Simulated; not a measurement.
# Lu2Cl2O4H4, LDA: a self-consistent calculation at fixed positions

Program: an electronic-structure code (development build), plane waves with its own PAW datasets. The cell matches entry 4315699 of the Crystallography Open Database, at 0.992 times its volume per atom.

## Input

Lengths are in Å, energies in eV and positions fractional. Keys for the starting density, mixing and convergence are left out.

```yaml
crystal:
  lattice:
    - [6.166821, 0.0, 0.0]
    - [0.0, 3.503597, 0.0]
    - [-1.681692, 0.0, 6.313165]
  atoms:
    - { symbol: Lu, position: [0.27931, 0.25, 0.10637] }
    - { symbol: Lu, position: [0.72069, 0.75, 0.89363] }
    - { symbol: Cl, position: [0.2271, 0.75, 0.4222] }
    - { symbol: Cl, position: [0.7729, 0.25, 0.5778] }
    - { symbol: O, position: [0.1052, 0.75, 0.906] }
    - { symbol: O, position: [0.8948, 0.25, 0.094] }
    - { symbol: H, position: [0.131, 0.75, 0.7645] }
    - { symbol: H, position: [0.869, 0.25, 0.2355] }
    - { symbol: O, position: [0.5412, 0.75, 0.1582] }
    - { symbol: O, position: [0.4588, 0.25, 0.8418] }
    - { symbol: H, position: [0.6442, 0.75, 0.2996] }
    - { symbol: H, position: [0.3558, 0.25, 0.7004] }
kpoints:
  mp_grid: { grid: [3, 5, 3], shift: [0.0, 0.5, 0.5] }
magnetization:
  spin_polarized: false
scf:
  occupations: { method: fermi_dirac }
  lower_state_search: "off"
hamiltonian:
  pseudopotentials: { kind: paw }
  xc: lda
basis:
  ecutwfc: 420
```

## Result

- Free energy: -33373.0349 eV per cell, -2781.0862 eV per atom (its zero depends on the PAW datasets)
- Energy extrapolated to zero smearing: -33373.0349 eV per cell
- Valence electrons: 92
- k-points at the start of the run: 15
- Spin: not polarised

Electrons near each atom are the smooth valence density's integral over a sphere (radii in Å: Lu 1.40, Cl 1.28, O 0.95, H 0.66). The spheres may overlap, only waves up to 11 Å⁻¹ are summed, and the values aren't ionic charges.

| Atom | Electrons |
|---|---|
| Lu 1 | 22.97 |
| Lu 2 | 22.97 |
| Cl 3 | 6.22 |
| Cl 4 | 6.22 |
| O 5 | 5.87 |
| O 6 | 5.87 |
| H 7 | 1.01 |
| H 8 | 1.01 |
| O 9 | 5.86 |
| O 10 | 5.86 |
| H 11 | 1.01 |
| H 12 | 1.01 |

Long-wave Fourier components of the smooth valence density, as its integral over the cell times exp(-iG·r), in electrons:

| h k l | d, Å | Re | Im |
|---|---|---|---|
| 0 0 1 | 6.313 | 39.8 | 0.00 |
| 1 0 0 | 5.959 | -8.31 | 0.00 |
| 1 0 -1 | 5.027 | 17.0 | 0.00 |
| 1 0 1 | 3.865 | -25.7 | 0.00 |
| 0 0 2 | 3.157 | 10.4 | 0.00 |
| 1 0 -2 | 3.144 | 25.7 | 0.00 |
| 0 1 1 | 3.063 | -15.5 | 0.00 |
| 0 1 -1 | 3.063 | 15.5 | 0.00 |
| 1 1 0 | 3.020 | -23.7 | 0.00 |
| 1 -1 0 | 3.020 | 23.7 | 0.00 |
| 2 0 -1 | 3.010 | -21.0 | 0.00 |
| 2 0 0 | 2.979 | -28.8 | 0.00 |
| 1 1 -1 | 2.874 | -20.1 | 0.00 |
| 1 -1 -1 | 2.874 | 20.1 | 0.00 |

This state isn't known to be the ground state.
